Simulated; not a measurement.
# Re8B8, r2SCAN: a self-consistent calculation at fixed positions

Program: an electronic-structure code (development build), plane waves with its own PAW datasets. The cell matches entry 1511506 of the Crystallography Open Database, at 0.992 times its volume per atom.

## Input

Lengths are in Å, energies in eV and positions fractional. Keys for the starting density, mixing and convergence are left out.

```yaml
crystal:
  lattice:
    - [0.0, 0.0, 4.189965]
    - [5.279097, -5.279097, 2.094983]
    - [5.279097, 5.279097, -2.094983]
  atoms:
    - { symbol: Re, position: [0.0031, 0.6219, 0.3781] }
    - { symbol: Re, position: [0.625, 0.1219, 0.6219] }
    - { symbol: Re, position: [0.7469, 0.8781, 0.1219] }
    - { symbol: Re, position: [0.625, 0.3781, 0.8781] }
    - { symbol: Re, position: [0.9969, 0.3781, 0.6219] }
    - { symbol: Re, position: [0.375, 0.6219, 0.1219] }
    - { symbol: Re, position: [0.2531, 0.1219, 0.8781] }
    - { symbol: Re, position: [0.375, 0.8781, 0.3781] }
    - { symbol: B, position: [0.576, 0.568, 0.432] }
    - { symbol: B, position: [0.144, 0.068, 0.568] }
    - { symbol: B, position: [0.212, 0.932, 0.068] }
    - { symbol: B, position: [0.144, 0.432, 0.932] }
    - { symbol: B, position: [0.424, 0.432, 0.568] }
    - { symbol: B, position: [0.856, 0.568, 0.068] }
    - { symbol: B, position: [0.788, 0.068, 0.932] }
    - { symbol: B, position: [0.856, 0.932, 0.432] }
kpoints:
  mp_grid: { grid: [5, 3, 3], shift: [0.5, 0.5, 0.5] }
magnetization:
  spin_polarized: false
scf:
  occupations: { method: fermi_dirac }
  lower_state_search: "off"
hamiltonian:
  pseudopotentials: { kind: paw }
  xc: r2scan
basis:
  ecutwfc: 500
```

## Result

- Free energy: -88297.4869 eV per cell, -5518.5929 eV per atom (its zero depends on the PAW datasets)
- Energy extrapolated to zero smearing: -88297.3641 eV per cell
- Valence electrons: 144
- k-points at the start of the run: 16
- Spin: not polarised

Electrons near each atom are the smooth valence density's integral over a sphere (radii in Å: Re 1.40, B 1.15). The spheres may overlap, only waves up to 11 Å⁻¹ are summed, and the values aren't ionic charges.

| Atom | Electrons |
|---|---|
| Re 1 | 13.96 |
| Re 2 | 13.96 |
| Re 3 | 13.96 |
| Re 4 | 13.96 |
| Re 5 | 13.96 |
| Re 6 | 13.96 |
| Re 7 | 13.96 |
| Re 8 | 13.96 |
| B 9 | 3.20 |
| B 10 | 3.20 |
| B 11 | 3.20 |
| B 12 | 3.20 |
| B 13 | 3.20 |
| B 14 | 3.20 |
| B 15 | 3.20 |
| B 16 | 3.20 |

Long-wave Fourier components of the smooth valence density, as its integral over the cell times exp(-iG·r), in electrons:

| h k l | d, Å | Re | Im |
|---|---|---|---|
| 0 1 1 | 5.279 | 49.7 | 0.00 |
| 0 1 -1 | 5.279 | -49.7 | 0.00 |
| 1 0 0 | 3.894 | -6.79 | 0.00 |
| 1 0 -1 | 3.894 | -6.79 | 0.00 |
| 1 1 0 | 3.894 | -6.79 | 0.00 |
| 1 1 -1 | 3.894 | 6.79 | 0.00 |
| 0 0 2 | 3.733 | 12.4 | 0.00 |
| 0 2 0 | 3.733 | 12.4 | 0.00 |
| 1 -1 -1 | 3.134 | 13.4 | 0.00 |
| 1 0 1 | 3.134 | -13.4 | 0.00 |
| 1 0 -2 | 3.134 | -13.4 | 0.00 |
| 1 1 1 | 3.134 | 13.4 | 0.00 |
| 1 1 -2 | 3.134 | -13.4 | 0.00 |
| 1 2 0 | 3.134 | -13.4 | 0.00 |

This state isn't known to be the ground state.
